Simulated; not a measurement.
# Sb4Br4S4I, r2SCAN: a self-consistent calculation at fixed positions

Program: an electronic-structure code (development build), plane waves with its own PAW datasets. The cell is a crystal's, with a point defect. It was generated, and needn't be a real material.

## Input

Lengths are in Å, energies in eV and positions fractional. Keys for the starting density, mixing and convergence are left out.

```yaml
crystal:
  lattice:
    - [8.571509, -0.16084, -0.02123]
    - [-0.190632, 10.215659, -0.070651]
    - [-0.010204, -0.02865, 4.201306]
  atoms:
    - { symbol: Sb, position: [0.124264, 0.133369, 0.239766] }
    - { symbol: Sb, position: [0.88209, 0.869032, 0.760384] }
    - { symbol: Sb, position: [0.618589, 0.369138, 0.245202] }
    - { symbol: Sb, position: [0.383465, 0.634605, 0.745332] }
    - { symbol: Br, position: [0.517835, 0.824278, 0.259195] }
    - { symbol: Br, position: [0.486555, 0.174549, 0.741793] }
    - { symbol: Br, position: [0.004286, 0.677431, 0.256353] }
    - { symbol: Br, position: [0.990017, 0.32156, 0.769043] }
    - { symbol: S, position: [0.847504, 0.05038, 0.254622] }
    - { symbol: S, position: [0.161843, 0.948607, 0.752804] }
    - { symbol: S, position: [0.348431, 0.451705, 0.267888] }
    - { symbol: S, position: [0.668084, 0.544409, 0.754969] }
    - { symbol: I, position: [0.760292, 0.101164, 0.731936] }
kpoints:
  mp_grid: { grid: [2, 2, 4], shift: [0.0, 0.0, 0.5] }
magnetization:
  spin_polarized: false
scf:
  occupations: { method: fermi_dirac, width: 0.0557 }
  lower_state_search: "off"
hamiltonian:
  pseudopotentials: { kind: paw }
  xc: r2scan
total_charge: 2
basis:
  ecutwfc: 500
```

## Result

- Free energy: -48329.8648 eV per cell, -3717.6819 eV per atom (its zero depends on the PAW datasets)
- Energy extrapolated to zero smearing: -48329.8365 eV per cell
- Valence electrons: 127
- k-points at the start of the run: 8
- Spin: not polarised

Electrons near each atom are the smooth valence density's integral over a sphere (radii in Å: Sb 1.40, Br 1.40, S 1.32, I 1.40). The spheres may overlap, only waves up to 11 Å⁻¹ are summed, and the values aren't ionic charges.

| Atom | Electrons |
|---|---|
| Sb 1 | 12.70 |
| Sb 2 | 12.87 |
| Sb 3 | 12.77 |
| Sb 4 | 12.63 |
| Br 5 | 5.94 |
| Br 6 | 6.08 |
| Br 7 | 5.90 |
| Br 8 | 5.96 |
| S 9 | 5.75 |
| S 10 | 5.11 |
| S 11 | 5.16 |
| S 12 | 5.08 |
| I 13 | 15.42 |

Long-wave Fourier components of the smooth valence density, as its integral over the cell times exp(-iG·r), in electrons:

| h k l | d, Å | Re | Im |
|---|---|---|---|
| 0 1 0 | 10.210 | 12.9 | -9.35 |
| 1 0 0 | 8.567 | 0.83 | 15.8 |
| 1 -1 0 | 6.687 | 18.2 | 11.6 |
| 1 1 0 | 6.445 | 34.2 | 10.3 |
| 0 2 0 | 5.105 | 1.81 | -12.5 |
| 1 -2 0 | 4.459 | 11.2 | 5.31 |
| 1 2 0 | 4.315 | -11.2 | 3.36 |
| 2 0 0 | 4.284 | 2.06 | 2.14 |
| 0 0 1 | 4.201 | -0.50 | 12.4 |
| 2 -1 0 | 4.004 | 14.0 | -6.49 |
| 0 1 -1 | 3.904 | 13.0 | -10.1 |
| 2 1 0 | 3.898 | -33.7 | 8.79 |
| 0 1 1 | 3.866 | -13.6 | 9.94 |
| 1 0 -1 | 3.780 | 13.5 | -1.81 |

This state isn't known to be the ground state.
